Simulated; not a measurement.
# SnSe4Mn2Hg, PBE with spin-orbit coupling: a self-consistent calculation at fixed positions

Program: an electronic-structure code (development build), plane waves with its own PAW datasets. The cell is a known structure type with other elements put in, at an estimated volume. It was generated, and needn't be a real material.

## Input

Lengths are in Å, energies in eV and positions fractional. Keys for the starting density, mixing and convergence are left out.

```yaml
crystal:
  lattice:
    - [0.0, 5.885579, 0.0]
    - [5.885579, 0.0, 0.0]
    - [2.94279, 2.94279, -5.764562]
  atoms:
    - { symbol: Sn, position: [0.5, 0.5, 0.0] }
    - { symbol: Se, position: [0.3973, 0.3973, 0.7236] }
    - { symbol: Se, position: [0.6027, 0.1209, 0.2764] }
    - { symbol: Se, position: [0.8791, 0.8791, 0.7236] }
    - { symbol: Se, position: [0.1209, 0.6027, 0.2764] }
    - { symbol: Mn, position: [0.75, 0.25, 0.5], spin: 4.5, spin_axis: [0.4139, 0.4139, -0.81078] }
    - { symbol: Mn, position: [0.25, 0.75, 0.5], spin: -4.5, spin_axis: [0.4139, 0.4139, -0.81078] }
    - { symbol: Hg, position: [0.0, 0.0, 0.0] }
kpoints:
  mp_grid: { grid: [4, 4, 3], shift: [0.0, 0.0, 0.5] }
magnetization:
  noncollinear: true
  spin_orbit: true
scf:
  occupations: { method: fermi_dirac, width: 0.0346 }
hamiltonian:
  pseudopotentials: { kind: paw_fr }
  xc: pbe
basis:
  ecutwfc: 420
```

## Result

- Free energy: -49556.7479 eV per cell, -6194.5935 eV per atom (its zero depends on the PAW datasets)
- Energy extrapolated to zero smearing: -49556.7457 eV per cell
- Valence electrons: 128
- k-points at the start of the run: 30
- Spin: spinor wavefunctions
- Total spin moment of the cell: about (0.0, 0.0, 0.0) μB

Electrons near each atom are the smooth valence density's integral over a sphere (radii in Å: Sn 1.40, Se 1.40, Mn 1.40, Hg 1.40). The spheres may overlap, only waves up to 11 Å⁻¹ are summed, and the values aren't ionic charges. The spin moments are the program's own, under a smooth weight round each atom that overlaps its neighbours', so an atom can show some of a neighbour's spin and they needn't add up to the total.

| Atom | Electrons | Spin moment (x, y, z), μB |
|---|---|---|
| Sn 1 | 12.42 | 0.00, 0.00, 0.00 |
| Se 2 | 15.20 | 0.00, 0.00, 0.00 |
| Se 3 | 15.20 | 0.00, 0.00, 0.00 |
| Se 4 | 15.20 | 0.00, 0.00, 0.00 |
| Se 5 | 15.20 | 0.00, 0.00, 0.00 |
| Mn 6 | 14.33 | 0.19, 0.22, -3.53 |
| Mn 7 | 14.33 | -0.22, -0.19, 3.53 |
| Hg 8 | 18.62 | 0.00, 0.00, 0.00 |

Long-wave Fourier components of the smooth valence density, as its integral over the cell times exp(-iG·r), in electrons:

| h k l | d, Å | Re | Im |
|---|---|---|---|
| 0 0 1 | 5.765 | -7.06 | 0.00 |
| 0 1 1 | 5.242 | 3.53 | 0.00 |
| 1 0 1 | 5.242 | 3.53 | 0.00 |
| 0 1 0 | 5.242 | 3.53 | 0.00 |
| 1 0 0 | 5.242 | 3.53 | 0.00 |
| 1 -1 0 | 4.162 | 1.52 | 0.00 |
| 1 1 1 | 4.162 | 1.52 | 0.00 |
| 1 1 2 | 3.374 | 44.6 | -46.0 |
| 1 -1 1 | 3.374 | 44.6 | 46.0 |
| 1 -1 -1 | 3.374 | 44.6 | -46.0 |
| 1 1 0 | 3.374 | 44.6 | 46.0 |
| 0 1 2 | 3.218 | 6.84 | 0.00 |
| 1 0 2 | 3.218 | 6.84 | 0.00 |
| 0 1 -1 | 3.218 | 6.84 | 0.00 |

This state isn't known to be the ground state.
